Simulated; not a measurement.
# B2DyAu2, PBE: a self-consistent calculation at fixed positions

Program: an electronic-structure code (development build), plane waves with its own PAW datasets. The cell is a known structure type with other elements put in, then strained and with its atoms displaced. It was generated, and needn't be a real material.

## Input

Lengths are in Å, energies in eV and positions fractional. Keys for the starting density, mixing and convergence are left out.

```yaml
crystal:
  lattice:
    - [0.002441, 3.872879, -0.00351]
    - [3.877015, 0.002441, 0.003689]
    - [1.935289, 1.941883, -4.66835]
  atoms:
    - { symbol: B, position: [0.371628, 0.346719, 0.239973] }
    - { symbol: B, position: [0.572507, 0.644942, 0.791104] }
    - { symbol: Dy, position: [0.005059, 0.969912, 0.999301] }
    - { symbol: Au, position: [0.661194, 0.266757, 0.541708] }
    - { symbol: Au, position: [0.279221, 0.801486, 0.489271] }
kpoints:
  mp_grid: { grid: [5, 5, 4], shift: [0.5, 0.0, 0.5] }
magnetization:
  spin_polarized: false
scf:
  occupations: { method: fermi_dirac }
  lower_state_search: "off"
hamiltonian:
  pseudopotentials: { kind: paw }
  xc: pbe
basis:
  ecutwfc: 420
```

## Result

- Free energy: -37210.6650 eV per cell, -7442.1330 eV per atom (its zero depends on the PAW datasets)
- Energy extrapolated to zero smearing: -37210.2886 eV per cell
- Valence electrons: 64
- k-points at the start of the run: 50
- Spin: not polarised

Electrons near each atom are the smooth valence density's integral over a sphere (radii in Å: B 1.15, Dy 1.40, Au 1.40). The spheres may overlap, only waves up to 11 Å⁻¹ are summed, and the values aren't ionic charges.

| Atom | Electrons |
|---|---|
| B 1 | 2.85 |
| B 2 | 2.77 |
| Dy 3 | 18.06 |
| Au 4 | 18.39 |
| Au 5 | 18.44 |

Long-wave Fourier components of the smooth valence density, as its integral over the cell times exp(-iG·r), in electrons:

| h k l | d, Å | Re | Im |
|---|---|---|---|
| 0 0 1 | 4.668 | -13.2 | 2.95 |
| 0 1 0 | 3.583 | 14.8 | 2.02 |
| 1 0 1 | 3.580 | 17.2 | -0.12 |
| 0 1 1 | 3.578 | 12.3 | 2.53 |
| 1 0 0 | 3.575 | 1.91 | -2.76 |
| 1 1 1 | 2.742 | -6.30 | 4.69 |
| 1 -1 0 | 2.738 | -5.36 | -10.4 |
| 0 1 -1 | 2.429 | 6.59 | 2.72 |
| 1 0 2 | 2.428 | 10.9 | -0.25 |
| 0 1 2 | 2.425 | 7.11 | 3.64 |
| 1 0 -1 | 2.424 | 20.4 | 2.49 |
| 1 -1 1 | 2.365 | 27.0 | 3.18 |
| 1 1 0 | 2.364 | 26.2 | 1.15 |
| 1 1 2 | 2.364 | 28.1 | -2.21 |

This state isn't known to be the ground state.
